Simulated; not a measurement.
# ScInAg2, a composed functional: a self-consistent calculation at fixed positions

Program: an electronic-structure code (development build), plane waves with its own PAW datasets. The cell is a known structure type with other elements put in, at an estimated volume, with no exact symmetry. It was generated, and needn't be a real material.

## Input

Lengths are in Å, energies in eV and positions fractional. Keys for the starting density, mixing and convergence are left out.

```yaml
crystal:
  lattice:
    - [-0.04873024, 3.31925096, 3.25626357]
    - [3.43908528, -0.09006343, 3.29759776]
    - [3.38833365, 3.30983251, -0.03931179]
  atoms:
    - { symbol: Sc, position: [0.502431, 0.497278, 0.498747] }
    - { symbol: In, position: [0.010298, 0.985988, 0.996279] }
    - { symbol: Ag, position: [0.256089, 0.25308, 0.244495] }
    - { symbol: Ag, position: [0.743538, 0.764734, 0.744659] }
kpoints:
  mp_grid: { grid: [5, 5, 5], shift: [0.5, 0.5, 0.0] }
magnetization:
  spin_polarized: false
scf:
  occupations: { method: fermi_dirac }
  lower_state_search: "off"
hamiltonian:
  pseudopotentials: { kind: paw }
  xc:
    exchange: { pbe: { weight: 1.0, kappa: 1.131, mu: 0.2648 } }
    correlation: pbesol
basis:
  ecutwfc: 420
```

## Result

- Free energy: -23087.4197 eV per cell, -5771.8549 eV per atom (its zero depends on the PAW datasets)
- Energy extrapolated to zero smearing: -23087.3908 eV per cell
- Valence electrons: 62
- k-points at the start of the run: 63
- Spin: not polarised

Electrons near each atom are the smooth valence density's integral over a sphere (radii in Å: Sc 1.40, In 1.40, Ag 1.40). The spheres may overlap, only waves up to 11 Å⁻¹ are summed, and the values aren't ionic charges.

| Atom | Electrons |
|---|---|
| Sc 1 | 9.52 |
| In 2 | 11.57 |
| Ag 3 | 18.19 |
| Ag 4 | 18.20 |

Long-wave Fourier components of the smooth valence density, as the integral over the cell of the density times exp(-iG·r), in electrons:

| h k l | d, Å | Re | Im |
|---|---|---|---|
| 0 1 0 | 3.953 | 2.64 | 0.62 |
| 1 0 0 | 3.887 | 0.40 | -0.48 |
| 0 0 1 | 3.877 | 1.59 | 0.16 |
| 1 1 1 | 3.815 | 1.63 | 0.35 |
| 0 1 1 | 3.437 | -12.2 | 1.73 |
| 1 0 1 | 3.358 | -12.0 | -1.36 |
| 1 1 0 | 3.296 | -11.9 | 1.69 |
| 1 -1 0 | 2.438 | 32.2 | 0.11 |
| 0 1 -1 | 2.381 | 31.4 | -1.42 |
| 1 2 1 | 2.379 | 31.4 | -0.65 |
| 1 0 -1 | 2.379 | 31.5 | -1.31 |
| 1 1 2 | 2.367 | 31.3 | 0.77 |
| 2 1 1 | 2.324 | 30.7 | -0.52 |
| 0 2 1 | 2.082 | -0.72 | 0.91 |

This state isn't known to be the ground state.
